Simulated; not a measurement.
# Sb2Mn2Ce, PBE: a self-consistent calculation at fixed positions

Program: an electronic-structure code (development build), plane waves with its own PAW datasets. The cell is a known structure type with other elements put in, then strained and with its atoms displaced. It was generated, and needn't be a real material.

## Input

Lengths are in Å, energies in eV and positions fractional. Keys for the starting density, mixing and convergence are left out.

```yaml
crystal:
  lattice:
    - [4.550662, 0.073999, 0.087608]
    - [-2.211246, 3.792349, -0.061931]
    - [0.146843, -0.035084, 7.498188]
  atoms:
    - { symbol: Sb, position: [0.338361, 0.658228, 0.255518] }
    - { symbol: Sb, position: [0.651866, 0.325323, 0.753758] }
    - { symbol: Mn, position: [0.3242, 0.657543, 0.633968] }
    - { symbol: Mn, position: [0.643117, 0.31626, 0.37453] }
    - { symbol: Ce, position: [0.97723, 0.98786, 0.995741] }
kpoints:
  mp_grid: { grid: [5, 5, 3], shift: [0.5, 0.5, 0.0] }
magnetization:
  spin_polarized: false
scf:
  occupations: { method: fermi_dirac }
  lower_state_search: "off"
hamiltonian:
  pseudopotentials: { kind: paw }
  xc: pbe
basis:
  ecutwfc: 420
```

## Result

- Free energy: -27340.7544 eV per cell, -5468.1509 eV per atom (its zero depends on the PAW datasets)
- Energy extrapolated to zero smearing: -27340.4609 eV per cell
- Valence electrons: 72
- k-points at the start of the run: 38
- Spin: not polarised

Electrons near each atom are the smooth valence density's integral over a sphere (radii in Å: Sb 1.40, Mn 1.40, Ce 1.40). The spheres may overlap, only waves up to 11 Å⁻¹ are summed, and the values aren't ionic charges.

| Atom | Electrons |
|---|---|
| Sb 1 | 13.22 |
| Sb 2 | 13.24 |
| Mn 3 | 14.12 |
| Mn 4 | 14.13 |
| Ce 5 | 9.29 |

Long-wave Fourier components of the smooth valence density, as its integral over the cell times exp(-iG·r), in electrons:

| h k l | d, Å | Re | Im |
|---|---|---|---|
| 0 0 1 | 7.494 | -9.36 | 0.79 |
| 1 0 0 | 3.967 | -18.2 | -0.74 |
| 1 -1 0 | 3.853 | -14.4 | 0.40 |
| 0 1 0 | 3.828 | -15.5 | -0.99 |
| 0 0 2 | 3.747 | -16.1 | 1.64 |
| 1 0 1 | 3.549 | 11.3 | 2.68 |
| 1 -1 1 | 3.481 | 16.5 | -0.32 |
| 1 0 -1 | 3.465 | 16.6 | 0.93 |
| 0 1 -1 | 3.423 | 10.1 | 1.26 |
| 0 1 1 | 3.394 | 15.3 | 0.55 |
| 1 -1 -1 | 3.374 | 9.45 | 1.09 |
| 1 0 2 | 2.764 | -2.66 | -0.27 |
| 1 -1 2 | 2.739 | 28.6 | -0.68 |
| 0 1 -2 | 2.692 | -4.25 | -1.22 |

This state isn't known to be the ground state.
